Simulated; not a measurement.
# RuO2Rb, r2SCAN +U: a self-consistent calculation at fixed positions

Program: an electronic-structure code (development build), plane waves with its own PAW datasets. The cell is a known structure type with other elements put in, then strained and with its atoms displaced. It was generated, and needn't be a real material.

## Input

Lengths are in Å, energies in eV and positions fractional. Keys for the starting density, mixing and convergence are left out.

```yaml
crystal:
  lattice:
    - [3.36005, -0.000434, 0.000592]
    - [-1.680401, 2.909625, -7.2e-05]
    - [-1.679062, 0.970496, 6.179449]
  atoms:
    - { symbol: Ru, position: [0.443337, 0.442068, 0.501904] }
    - { symbol: O, position: [0.217469, 0.739084, 0.678607] }
    - { symbol: O, position: [0.737175, 0.176868, 0.376353] }
    - { symbol: Rb, position: [0.020856, 0.957298, 0.993651] }
kpoints:
  mp_grid: { grid: [6, 6, 3], shift: [0.0, 0.0, 0.0] }
magnetization:
  spin_polarized: true
scf:
  occupations: { method: fermi_dirac }
hamiltonian:
  pseudopotentials: { kind: paw }
  xc: r2scan
  hubbard:
    projectors: all-electron-ortho-atomic
    sites: [{ species: Ru, l: d, u_eff: 3.61 }]
    double_counting: amf
basis:
  ecutwfc: 500
```

## Result

- Free energy: -10306.6124 eV per cell, -2576.6531 eV per atom (its zero depends on the PAW datasets)
- Energy extrapolated to zero smearing: -10306.6124 eV per cell
- Valence electrons: 37
- k-points at the start of the run: 56
- Spin: collinear
- Total spin moment of the cell: about 1.0 μB

Electrons near each atom are the smooth valence density's integral over a sphere (radii in Å: Ru 1.40, O 0.95, Rb 1.40). The spheres may overlap, only waves up to 11 Å⁻¹ are summed, and the values aren't ionic charges. The spin moments are the program's own, from other spheres that don't overlap.

| Atom | Electrons | Spin moment, μB |
|---|---|---|
| Ru 1 | 14.96 | 0.58 |
| O 2 | 5.66 | 0.06 |
| O 3 | 5.71 | 0.10 |
| Rb 4 | 7.53 | 0.00 |

Eigenvalues of the Hubbard occupation matrices (spin up; spin down):

- Ru 1 4d: 0.30 0.32 0.98 0.99 0.99; 0.14 0.32 0.36 0.98 0.99

Long-wave Fourier components of the smooth valence density, as its integral over the cell times exp(-iG·r), in electrons:

| h k l | d, Å | Re | Im |
|---|---|---|---|
| 0 0 1 | 6.180 | -13.3 | 1.63 |
| 0 0 2 | 3.090 | 11.0 | 1.12 |
| 1 -1 -1 | 2.875 | -2.53 | -1.55 |
| 1 0 0 | 2.874 | -4.14 | -3.63 |
| 0 1 0 | 2.874 | -3.10 | -1.74 |
| 1 -1 0 | 2.777 | 4.10 | -0.52 |
| 0 1 1 | 2.776 | 4.11 | 3.49 |
| 1 0 -1 | 2.776 | 5.01 | 0.29 |
| 1 0 1 | 2.465 | 16.4 | 2.15 |
| 1 -1 -2 | 2.464 | 14.8 | -0.32 |
| 0 1 -1 | 2.464 | 15.0 | 5.77 |
| 1 -1 1 | 2.289 | 0.48 | -2.39 |
| 0 1 2 | 2.289 | 1.86 | -2.03 |
| 1 0 -2 | 2.288 | 1.79 | -0.08 |

This state isn't known to be the ground state.
